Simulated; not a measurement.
# O6Cs2TeV, r2SCAN +U: a self-consistent calculation at fixed positions

Program: an electronic-structure code (development build), plane waves with its own PAW datasets. The cell is a known structure type with other elements put in, then strained and with its atoms displaced. It was generated, and needn't be a real material.

## Input

Lengths are in Å, energies in eV and positions fractional. Keys for the starting density, mixing and convergence are left out.

```yaml
crystal:
  lattice:
    - [0.027828, 4.166539, 4.205384]
    - [4.203525, 0.004049, 4.229164]
    - [4.181763, 4.168557, 0.025811]
  atoms:
    - { symbol: O, position: [0.738836, 0.253558, 0.262548] }
    - { symbol: O, position: [0.270581, 0.734212, 0.2624] }
    - { symbol: O, position: [0.271259, 0.740619, 0.733161] }
    - { symbol: O, position: [0.753537, 0.250301, 0.738281] }
    - { symbol: O, position: [0.275963, 0.26284, 0.730846] }
    - { symbol: O, position: [0.758541, 0.730529, 0.267154] }
    - { symbol: Cs, position: [0.254339, 0.241818, 0.240087] }
    - { symbol: Cs, position: [0.728526, 0.769724, 0.757483] }
    - { symbol: Te, position: [0.495868, 0.499732, 0.500865] }
    - { symbol: V, position: [0.001433, 0.995325, 0.008422], spin: 2.0 }
kpoints:
  mp_grid: { grid: [4, 4, 4], shift: [0.0, 0.5, 0.5] }
magnetization:
  spin_polarized: true
scf:
  occupations: { method: gaussian, width: 0.0336 }
hamiltonian:
  pseudopotentials: { kind: paw }
  xc: r2scan
  hubbard:
    projectors: all-electron-ortho-atomic
    sites: [{ species: V, l: d, u_eff: 6.7 }, { species: O, l: p, u_eff: 0.0 }]
    v: [{ species: [V, O], l: [d, p], v: 1.46, r_cut: 2.563 }]
basis:
  ecutwfc: 500
```

## Result

- Free energy: -24690.5192 eV per cell, -2469.0519 eV per atom (its zero depends on the PAW datasets)
- Energy extrapolated to zero smearing: -24690.5158 eV per cell
- Valence electrons: 83
- k-points at the start of the run: 32
- Spin: collinear
- Total spin moment of the cell: about 1.0 μB

Electrons near each atom are the smooth valence density's integral over a sphere (radii in Å: O 0.95, Cs 1.40, Te 1.40, V 1.40). The spheres may overlap, only waves up to 11 Å⁻¹ are summed, and the values aren't ionic charges. The spin moments are the program's own, from other spheres that don't overlap.

| Atom | Electrons | Spin moment, μB |
|---|---|---|
| O 1 | 5.67 | -0.15 |
| O 2 | 5.73 | -0.09 |
| O 3 | 5.68 | -0.14 |
| O 4 | 5.63 | -0.26 |
| O 5 | 5.72 | -0.12 |
| O 6 | 5.63 | -0.24 |
| Cs 7 | 6.81 | -0.02 |
| Cs 8 | 6.81 | -0.03 |
| Te 9 | 14.70 | 0.01 |
| V 10 | 11.63 | 1.72 |

Long-wave Fourier components of the smooth valence density, as its integral over the cell times exp(-iG·r), in electrons:

| h k l | d, Å | Re | Im |
|---|---|---|---|
| 1 1 1 | 4.852 | -4.28 | -0.60 |
| 0 1 0 | 4.846 | -3.02 | 0.18 |
| 0 0 1 | 4.812 | -4.37 | -0.50 |
| 1 0 0 | 4.809 | -5.10 | -0.36 |
| 1 1 0 | 4.204 | 21.7 | 0.86 |
| 0 1 1 | 4.178 | 21.6 | 0.43 |
| 1 0 1 | 4.165 | 21.5 | -1.39 |
| 1 2 1 | 2.981 | 14.0 | 0.69 |
| 2 1 1 | 2.960 | 14.0 | 2.93 |
| 0 1 -1 | 2.958 | 14.1 | -0.04 |
| 1 1 2 | 2.952 | 13.8 | -0.85 |
| 1 -1 0 | 2.948 | 13.8 | 0.85 |
| 1 0 -1 | 2.946 | 14.0 | 1.69 |
| 2 2 1 | 2.541 | 0.70 | -0.68 |

This state isn't known to be the ground state.
